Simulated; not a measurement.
# YbP5Nb, PBE: a self-consistent calculation at fixed positions

Program: an electronic-structure code (development build), plane waves with its own PAW datasets. The cell is a known structure type with other elements put in, then strained and with its atoms displaced. It was generated, and needn't be a real material.

## Input

Lengths are in Å, energies in eV and positions fractional. Keys for the starting density, mixing and convergence are left out.

```yaml
crystal:
  lattice:
    - [3.998859, 0.018523, 0.182865]
    - [0.018523, 4.305482, 0.01718]
    - [0.298144, 0.02801, 6.951542]
  atoms:
    - { symbol: Yb, position: [0.000433, 0.011257, 0.994171] }
    - { symbol: P, position: [0.493337, 0.499849, 0.983947] }
    - { symbol: P, position: [0.598328, 0.017676, 0.321056] }
    - { symbol: P, position: [0.978352, 0.501155, 0.352163] }
    - { symbol: P, position: [0.419711, 0.987042, 0.709868] }
    - { symbol: P, position: [1.0e-05, 0.516255, 0.694279] }
    - { symbol: Nb, position: [0.017184, 0.025253, 0.52949] }
kpoints:
  mp_grid: { grid: [5, 4, 3], shift: [0.5, 0.0, 0.5] }
magnetization:
  spin_polarized: false
scf:
  occupations: { method: fermi_dirac }
  lower_state_search: "off"
hamiltonian:
  pseudopotentials: { kind: paw }
  xc: pbe
basis:
  ecutwfc: 420
```

## Result

- Free energy: -22125.0492 eV per cell, -3160.7213 eV per atom (its zero depends on the PAW datasets)
- Energy extrapolated to zero smearing: -22124.9609 eV per cell
- Valence electrons: 62
- k-points at the start of the run: 31
- Spin: not polarised

Electrons near each atom are the smooth valence density's integral over a sphere (radii in Å: Yb 1.40, P 1.39, Nb 1.40). The spheres may overlap, only waves up to 11 Å⁻¹ are summed, and the values aren't ionic charges.

| Atom | Electrons |
|---|---|
| Yb 1 | 22.22 |
| P 2 | 4.30 |
| P 3 | 4.64 |
| P 4 | 4.61 |
| P 5 | 5.02 |
| P 6 | 4.73 |
| Nb 7 | 12.26 |

Long-wave Fourier components of the smooth valence density, as its integral over the cell times exp(-iG·r), in electrons:

| h k l | d, Å | Re | Im |
|---|---|---|---|
| 0 0 1 | 6.931 | 8.23 | 4.16 |
| 0 1 0 | 4.305 | 25.6 | -2.64 |
| 1 0 0 | 3.987 | 25.7 | -0.53 |
| 0 1 1 | 3.669 | 7.89 | 1.83 |
| 0 1 -1 | 3.645 | 8.61 | -1.85 |
| 1 0 1 | 3.596 | 9.64 | 2.26 |
| 0 0 2 | 3.465 | 21.5 | 0.28 |
| 1 0 -1 | 3.331 | 4.35 | -1.69 |
| 1 1 0 | 2.938 | 18.3 | -2.77 |
| 1 -1 0 | 2.913 | 18.2 | 1.23 |
| 1 1 1 | 2.776 | 15.0 | 1.84 |
| 1 -1 1 | 2.745 | 14.1 | 2.34 |
| 1 0 2 | 2.738 | 18.7 | -1.90 |
| 0 1 2 | 2.709 | 18.9 | -3.46 |

This state isn't known to be the ground state.
